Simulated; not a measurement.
# ZnSm, HSE06: a self-consistent calculation at fixed positions

Program: an electronic-structure code (development build), plane waves with its own PAW datasets. The cell matches entry 1527550 of the Crystallography Open Database, at 1.015 times its volume per atom.

## Input

Lengths are in Å, energies in eV and positions fractional. Keys for the starting density, mixing and convergence are left out.

```yaml
crystal:
  lattice:
    - [3.639517, 0.0, 0.0]
    - [0.0, 3.639517, 0.0]
    - [0.0, 0.0, 3.639517]
  atoms:
    - { symbol: Zn, position: [0.5, 0.5, 0.5] }
    - { symbol: Sm, position: [0.0, 0.0, 0.0] }
kpoints:
  mp_grid: { grid: [3, 3, 3], shift: [0, 0, 0] }
magnetization:
  spin_polarized: false
scf:
  occupations: { method: fermi_dirac }
hamiltonian:
  pseudopotentials: { kind: paw }
  xc: hse06
basis:
  ecutwfc: 420
```

## Result

The hybrid ran on the mesh above. Its free energy and density were then corrected to a 5×5×5 mesh, by adding the change that a PBE run showed between the two meshes.

- Free energy: -11560.2316 eV per cell, -5780.1158 eV per atom (its zero depends on the PAW datasets)
- Valence electrons: 28
- Spin: not polarised

Electrons near each atom are the smooth valence density's integral over a sphere (radii in Å: Zn 1.40, Sm 1.40). The spheres may overlap, only waves up to 11 Å⁻¹ are summed, and the values aren't ionic charges.

| Atom | Electrons |
|---|---|
| Zn 1 | 11.15 |
| Sm 2 | 13.85 |

Long-wave Fourier components of the smooth valence density, as its integral over the cell times exp(-iG·r), in electrons:

| h k l | d, Å | Re | Im |
|---|---|---|---|
| 0 0 1 | 3.639 | 0.90 | 0.00 |
| 0 1 0 | 3.639 | 0.90 | 0.00 |
| 1 0 0 | 3.639 | 0.90 | 0.00 |
| 0 1 1 | 2.574 | 15.1 | 0.00 |
| 0 1 -1 | 2.574 | 15.1 | 0.00 |
| 1 0 1 | 2.574 | 15.1 | 0.00 |
| 1 0 -1 | 2.574 | 15.1 | 0.00 |
| 1 1 0 | 2.574 | 15.1 | 0.00 |
| 1 -1 0 | 2.574 | 15.1 | 0.00 |
| 1 1 1 | 2.101 | -0.89 | 0.00 |
| 1 1 -1 | 2.101 | -0.91 | 0.00 |
| 1 -1 1 | 2.101 | -0.91 | 0.00 |
| 1 -1 -1 | 2.101 | -0.91 | 0.00 |
| 0 0 2 | 1.820 | 10.2 | 0.00 |

A later search on this cell and these settings reached a lower state, so the state above isn't the ground state.
